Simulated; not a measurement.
# Te2O4Dy4, a composed functional: a self-consistent calculation at fixed positions

Program: an electronic-structure code (development build), plane waves with its own PAW datasets. The cell is strained, with displaced atoms. It was generated, and needn't be a real material.

## Input

Lengths are in Å, energies in eV and positions fractional. Keys for the starting density, mixing and convergence are left out.

```yaml
crystal:
  lattice:
    - [-2.041569, 1.962195, 6.098149]
    - [3.903765, -0.008214, -0.054142]
    - [-0.016428, 7.797828, 0.010921]
  atoms:
    - { symbol: Te, position: [0.996444, 0.02068, 0.003889] }
    - { symbol: Te, position: [0.008148, 0.992788, 0.473728] }
    - { symbol: O, position: [0.487974, 0.739052, 0.876671] }
    - { symbol: O, position: [0.521083, 0.778254, 0.357583] }
    - { symbol: O, position: [0.503454, 0.267099, 0.623852] }
    - { symbol: O, position: [0.513553, 0.255356, 0.123919] }
    - { symbol: Dy, position: [0.673191, 0.303341, 0.325473] }
    - { symbol: Dy, position: [0.657721, 0.324778, 0.813922] }
    - { symbol: Dy, position: [0.298037, 0.628397, 0.157093] }
    - { symbol: Dy, position: [0.301239, 0.634475, 0.68949] }
kpoints:
  mp_grid: { grid: [3, 5, 3], shift: [0.0, 0.5, 0.5] }
magnetization:
  spin_polarized: false
scf:
  occupations: { method: fermi_dirac, width: 0.0301 }
  lower_state_search: "off"
hamiltonian:
  pseudopotentials: { kind: paw }
  xc: { exchange: { rpw86: 0.5, rpbe: 0.5 }, correlation: lyp }
basis:
  ecutwfc: 420
```

## Result

- Free energy: -58839.8654 eV per cell, -5883.9865 eV per atom (its zero depends on the PAW datasets)
- Energy extrapolated to zero smearing: -58839.7586 eV per cell
- Valence electrons: 136
- k-points at the start of the run: 23
- Spin: not polarised

Electrons near each atom are the smooth valence density's integral over a sphere (radii in Å: Te 1.40, O 0.95, Dy 1.40). The spheres may overlap, only waves up to 11 Å⁻¹ are summed, and the values aren't ionic charges.

| Atom | Electrons |
|---|---|
| Te 1 | 14.27 |
| Te 2 | 14.24 |
| O 3 | 5.83 |
| O 4 | 5.75 |
| O 5 | 5.81 |
| O 6 | 5.73 |
| Dy 7 | 18.27 |
| Dy 8 | 18.18 |
| Dy 9 | 17.98 |
| Dy 10 | 17.99 |

Long-wave Fourier components of the smooth valence density, as its integral over the cell times exp(-iG·r), in electrons:

| h k l | d, Å | Re | Im |
|---|---|---|---|
| 0 0 1 | 7.418 | 2.77 | -1.00 |
| 1 0 0 | 6.067 | -23.3 | -2.61 |
| 1 0 1 | 5.622 | 1.62 | -8.25 |
| 1 0 -1 | 4.115 | -3.57 | 0.47 |
| 1 -1 0 | 3.746 | -9.13 | 2.73 |
| 1 0 2 | 3.715 | -3.73 | -1.71 |
| 0 0 2 | 3.709 | -13.6 | 1.85 |
| 0 1 0 | 3.685 | -8.75 | -6.24 |
| 1 -1 1 | 3.473 | 1.50 | 5.09 |
| 0 1 1 | 3.437 | -3.86 | -4.01 |
| 1 -1 -1 | 3.228 | -1.06 | 5.02 |
| 0 1 -1 | 3.179 | -1.48 | 6.42 |
| 2 0 1 | 3.171 | -1.73 | 2.64 |
| 2 0 0 | 3.033 | 3.98 | -9.41 |

This state isn't known to be the ground state.
